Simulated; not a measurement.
# Sr6Ge4N4, a composed functional: a self-consistent calculation at fixed positions

Program: an electronic-structure code (development build), plane waves with its own PAW datasets. The cell is strained, with displaced atoms. It was generated, and needn't be a real material.

## Input

Lengths are in Å, energies in eV and positions fractional. Keys for the starting density, mixing and convergence are left out.

```yaml
crystal:
  lattice:
    - [9.300626, 0.11773, 0.07546]
    - [0.050614, 3.979984, -0.001411]
    - [-3.714606, -0.051204, 9.297095]
  atoms:
    - { symbol: Sr, position: [0.313454, 0.291725, 0.92535] }
    - { symbol: Sr, position: [0.664207, 0.761471, 0.058415] }
    - { symbol: Sr, position: [0.51561, 0.305004, 0.660752] }
    - { symbol: Sr, position: [0.467754, 0.743597, 0.341154] }
    - { symbol: Sr, position: [0.093521, 0.268839, 0.353421] }
    - { symbol: Sr, position: [0.899043, 0.771916, 0.657907] }
    - { symbol: Ge, position: [0.749716, 0.260786, 0.341549] }
    - { symbol: Ge, position: [0.243453, 0.750162, 0.63844] }
    - { symbol: Ge, position: [0.903555, 0.235531, 0.952801] }
    - { symbol: Ge, position: [0.073877, 0.7511, 0.065273] }
    - { symbol: "N", position: [0.683496, 0.237773, 0.509401] }
    - { symbol: "N", position: [0.33087, 0.763492, 0.498916] }
    - { symbol: "N", position: [0.592815, 0.201386, 0.193644] }
    - { symbol: "N", position: [0.429718, 0.759253, 0.814615] }
kpoints:
  mp_grid: { grid: [2, 5, 2], shift: [0.5, 0.0, 0.5] }
magnetization:
  spin_polarized: false
scf:
  occupations: { method: methfessel_paxton, width: 0.0326 }
  lower_state_search: "off"
hamiltonian:
  pseudopotentials: { kind: paw }
  xc: { exchange: { rpbe: 0.48, slater: 0.52 }, correlation: lyp }
basis:
  ecutwfc: 420
```

## Result

- Free energy: -39300.4243 eV per cell, -2807.1732 eV per atom (its zero depends on the PAW datasets)
- Energy extrapolated to zero smearing: -39300.4245 eV per cell
- Valence electrons: 136
- k-points at the start of the run: 10
- Spin: not polarised

Electrons near each atom are the smooth valence density's integral over a sphere (radii in Å: Sr 1.40, Ge 1.40, N 1.02). The spheres may overlap, only waves up to 11 Å⁻¹ are summed, and the values aren't ionic charges.

| Atom | Electrons |
|---|---|
| Sr 1 | 8.03 |
| Sr 2 | 8.11 |
| Sr 3 | 8.11 |
| Sr 4 | 8.11 |
| Sr 5 | 8.01 |
| Sr 6 | 8.00 |
| Ge 7 | 13.77 |
| Ge 8 | 13.42 |
| Ge 9 | 12.87 |
| Ge 10 | 12.87 |
| N 11 | 4.67 |
| N 12 | 4.80 |
| N 13 | 4.95 |
| N 14 | 4.71 |

Long-wave Fourier components of the smooth valence density, as its integral over the cell times exp(-iG·r), in electrons:

| h k l | d, Å | Re | Im |
|---|---|---|---|
| 0 0 1 | 9.327 | -0.53 | -0.98 |
| 1 0 0 | 8.663 | -0.48 | 1.34 |
| 1 0 -1 | 7.949 | -0.66 | 4.88 |
| 1 0 1 | 5.438 | 31.2 | 1.75 |
| 1 0 -2 | 4.920 | 22.7 | 1.58 |
| 0 0 2 | 4.663 | 12.4 | -1.72 |
| 2 0 -1 | 4.622 | 38.8 | 1.09 |
| 2 0 0 | 4.332 | -3.29 | 0.82 |
| 0 1 0 | 3.979 | -0.83 | 0.77 |
| 2 0 -2 | 3.975 | 13.6 | 3.03 |
| 0 1 -1 | 3.661 | 13.3 | 0.44 |
| 0 1 1 | 3.659 | -10.4 | -1.79 |
| 1 1 0 | 3.648 | 30.6 | 2.06 |
| 1 0 2 | 3.597 | 4.36 | -3.11 |

This state isn't known to be the ground state.
